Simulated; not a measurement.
# Mg3Au3Gd3, PBE: a self-consistent calculation at fixed positions

Program: an electronic-structure code (development build), plane waves with its own PAW datasets. The cell is strained, with displaced atoms. It was generated, and needn't be a real material.

## Input

Lengths are in Å, energies in eV and positions fractional. Keys for the starting density, mixing and convergence are left out.

```yaml
crystal:
  lattice:
    - [3.850211, 6.681462, 0.005545]
    - [-3.860843, 6.6876, -0.024337]
    - [0.016306, -0.00592, 4.268029]
  atoms:
    - { symbol: Mg, position: [0.720317, 0.235842, 0.497881] }
    - { symbol: Mg, position: [0.248917, 0.001165, 0.502048] }
    - { symbol: Mg, position: [0.043596, 0.734184, 0.507775] }
    - { symbol: Au, position: [0.964849, 0.991034, 0.956352] }
    - { symbol: Au, position: [0.328369, 0.329734, 0.538229] }
    - { symbol: Au, position: [0.681783, 0.668428, 0.462995] }
    - { symbol: Gd, position: [0.446154, 0.565204, 0.956793] }
    - { symbol: Gd, position: [0.582081, 0.009528, 0.953367] }
    - { symbol: Gd, position: [0.048618, 0.416789, 0.063383] }
kpoints:
  mp_grid: { grid: [3, 3, 4], shift: [0.5, 0.0, 0.0] }
magnetization:
  spin_polarized: false
scf:
  occupations: { method: fermi_dirac }
  lower_state_search: "off"
hamiltonian:
  pseudopotentials: { kind: paw }
  xc: pbe
basis:
  ecutwfc: 420
```

## Result

- Free energy: -73200.1259 eV per cell, -8133.3473 eV per atom (its zero depends on the PAW datasets)
- Energy extrapolated to zero smearing: -73198.8055 eV per cell
- Valence electrons: 141
- k-points at the start of the run: 19
- Spin: not polarised

Electrons near each atom are the smooth valence density's integral over a sphere (radii in Å: Mg 1.40, Au 1.40, Gd 1.40). The spheres may overlap, only waves up to 11 Å⁻¹ are summed, and the values aren't ionic charges.

| Atom | Electrons |
|---|---|
| Mg 1 | 9.02 |
| Mg 2 | 8.90 |
| Mg 3 | 9.06 |
| Au 4 | 17.87 |
| Au 5 | 18.01 |
| Au 6 | 17.83 |
| Gd 7 | 15.81 |
| Gd 8 | 15.87 |
| Gd 9 | 15.86 |

Long-wave Fourier components of the smooth valence density, as its integral over the cell times exp(-iG·r), in electrons:

| h k l | d, Å | Re | Im |
|---|---|---|---|
| 1 1 0 | 6.684 | -5.51 | 11.7 |
| 0 1 0 | 6.684 | -2.88 | -1.75 |
| 1 0 0 | 6.675 | -4.90 | -0.57 |
| 0 0 1 | 4.268 | -1.11 | 6.84 |
| 1 2 0 | 3.861 | 24.2 | 11.2 |
| 2 1 0 | 3.856 | 13.3 | 5.87 |
| 1 -1 0 | 3.855 | 20.7 | 8.69 |
| 0 1 -1 | 3.610 | 7.94 | -9.10 |
| 1 0 1 | 3.604 | 11.0 | -3.68 |
| 1 1 -1 | 3.602 | 18.9 | -4.13 |
| 1 1 1 | 3.593 | 0.58 | 12.8 |
| 1 0 -1 | 3.587 | 4.79 | 9.93 |
| 0 1 1 | 3.584 | 10.8 | 7.46 |
| 2 2 0 | 3.342 | 20.1 | 6.43 |

This state isn't known to be the ground state.
